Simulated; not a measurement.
# Sc2O2Br2, PBE: a self-consistent calculation at fixed positions

Program: an electronic-structure code (development build), plane waves with its own PAW datasets. The cell is a known structure type with other elements put in, at an estimated volume. It was generated, and needn't be a real material.

## Input

Lengths are in Å, energies in eV and positions fractional. Keys for the starting density, mixing and convergence are left out.

```yaml
crystal:
  lattice:
    - [3.78833, 0.0, 0.0]
    - [0.0, 3.78833, 0.0]
    - [0.0, 0.0, 6.955099]
  atoms:
    - { symbol: Sc, position: [0.25, 0.25, 0.15763] }
    - { symbol: Sc, position: [0.75, 0.75, 0.84237] }
    - { symbol: O, position: [0.75, 0.25, 0.0] }
    - { symbol: O, position: [0.25, 0.75, 0.0] }
    - { symbol: Br, position: [0.25, 0.25, 0.64087] }
    - { symbol: Br, position: [0.75, 0.75, 0.35913] }
kpoints:
  mp_grid: { grid: [5, 5, 3], shift: [0.5, 0.5, 0.0] }
magnetization:
  spin_polarized: false
scf:
  occupations: { method: fermi_dirac }
  lower_state_search: "off"
hamiltonian:
  pseudopotentials: { kind: paw }
  xc: pbe
basis:
  ecutwfc: 420
```

## Result

- Free energy: -10983.2495 eV per cell, -1830.5416 eV per atom (its zero depends on the PAW datasets)
- Energy extrapolated to zero smearing: -10983.2495 eV per cell
- Valence electrons: 48
- k-points at the start of the run: 12
- Spin: not polarised

Electrons near each atom are the smooth valence density's integral over a sphere (radii in Å: Sc 1.40, O 0.95, Br 1.40). The spheres may overlap, only waves up to 11 Å⁻¹ are summed, and the values aren't ionic charges.

| Atom | Electrons |
|---|---|
| Sc 1 | 9.54 |
| Sc 2 | 9.54 |
| O 3 | 5.69 |
| O 4 | 5.69 |
| Br 5 | 6.15 |
| Br 6 | 6.15 |

Long-wave Fourier components of the smooth valence density, as the integral over the cell of the density times exp(-iG·r), in electrons:

| h k l | d, Å | Re | Im |
|---|---|---|---|
| 0 0 1 | 6.955 | 14.5 | 0.00 |
| 0 0 2 | 3.478 | 2.95 | 0.00 |
| 0 1 1 | 3.327 | -5.93 | 0.00 |
| 0 1 -1 | 3.327 | 5.93 | 0.00 |
| 1 0 1 | 3.327 | -5.93 | 0.00 |
| 1 0 -1 | 3.327 | 5.93 | 0.00 |
| 1 1 0 | 2.679 | -7.41 | 0.00 |
| 1 -1 0 | 2.679 | 7.41 | 0.00 |
| 0 1 2 | 2.562 | -14.0 | 0.00 |
| 0 1 -2 | 2.562 | 14.0 | 0.00 |
| 1 0 2 | 2.562 | -14.0 | 0.00 |
| 1 0 -2 | 2.562 | 14.0 | 0.00 |
| 1 1 1 | 2.500 | 4.45 | 0.00 |
| 1 1 -1 | 2.500 | 4.45 | 0.00 |

This state isn't known to be the ground state.
